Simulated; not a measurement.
# Cu4O2Cl4, PBEsol: a self-consistent calculation at fixed positions

Program: an electronic-structure code (development build), plane waves with its own PAW datasets. The cell matches entry 2002180 of the Crystallography Open Database, at 0.982 times its volume per atom.

## Input

Lengths are in Å, energies in eV and positions fractional. Keys for the starting density, mixing and convergence are left out.

```yaml
crystal:
  lattice:
    - [0.0, 4.77174, 3.707875]
    - [0.0, -4.77174, 3.707875]
    - [4.819442, 0.0, -3.707875]
  atoms:
    - { symbol: Cu, position: [0.0, 0.0, 0.0] }
    - { symbol: Cu, position: [0.5, 0.0, 0.5] }
    - { symbol: Cu, position: [0.5, 0.0, 0.0] }
    - { symbol: Cu, position: [0.5, 0.5, 0.5] }
    - { symbol: O, position: [0.375, 0.125, 0.25] }
    - { symbol: O, position: [0.625, 0.875, 0.75] }
    - { symbol: Cl, position: [0.074, 0.824, 0.648] }
    - { symbol: Cl, position: [0.676, 0.426, 0.852] }
    - { symbol: Cl, position: [0.926, 0.176, 0.352] }
    - { symbol: Cl, position: [0.324, 0.574, 0.148] }
kpoints:
  mp_grid: { grid: [4, 4, 4], shift: [0.0, 0.0, 0.0] }
magnetization:
  spin_polarized: false
scf:
  occupations: { method: methfessel_paxton, width: 0.0239 }
  lower_state_search: "off"
hamiltonian:
  pseudopotentials: { kind: paw }
  xc: pbesol
basis:
  ecutwfc: 420
```

## Result

- Free energy: -31719.8920 eV per cell, -3171.9892 eV per atom (its zero depends on the PAW datasets)
- Energy extrapolated to zero smearing: -31719.8917 eV per cell
- Valence electrons: 116
- k-points at the start of the run: 18
- Spin: not polarised

Electrons near each atom are the smooth valence density's integral over a sphere (radii in Å: Cu 1.40, O 0.95, Cl 1.28). The spheres may overlap, only waves up to 11 Å⁻¹ are summed, and the values aren't ionic charges.

| Atom | Electrons |
|---|---|
| Cu 1 | 18.88 |
| Cu 2 | 18.88 |
| Cu 3 | 18.88 |
| Cu 4 | 18.88 |
| O 5 | 5.65 |
| O 6 | 5.65 |
| Cl 7 | 6.21 |
| Cl 8 | 6.21 |
| Cl 9 | 6.21 |
| Cl 10 | 6.21 |

Long-wave Fourier components of the smooth valence density, as the integral over the cell of the density times exp(-iG·r), in electrons:

| h k l | d, Å | Re | Im |
|---|---|---|---|
| 0 1 0 | 5.005 | 36.6 | 0.00 |
| 0 1 -1 | 5.005 | 36.6 | 0.00 |
| 1 0 0 | 5.005 | -36.6 | 0.00 |
| 1 0 -1 | 5.005 | 36.6 | 0.00 |
| 1 -1 1 | 3.391 | 3.61 | 0.00 |
| 1 -1 -1 | 3.391 | -3.61 | 0.00 |
| 1 1 0 | 2.939 | 2.15 | 0.00 |
| 1 1 -2 | 2.939 | -2.15 | 0.00 |
| 0 2 -1 | 2.928 | 22.0 | 0.00 |
| 2 0 -1 | 2.928 | -22.0 | 0.00 |
| 0 1 1 | 2.817 | 14.9 | 0.00 |
| 0 1 -2 | 2.817 | 14.9 | 0.00 |
| 1 0 1 | 2.817 | 14.9 | 0.00 |
| 1 0 -2 | 2.817 | -14.9 | 0.00 |

This state isn't known to be the ground state.
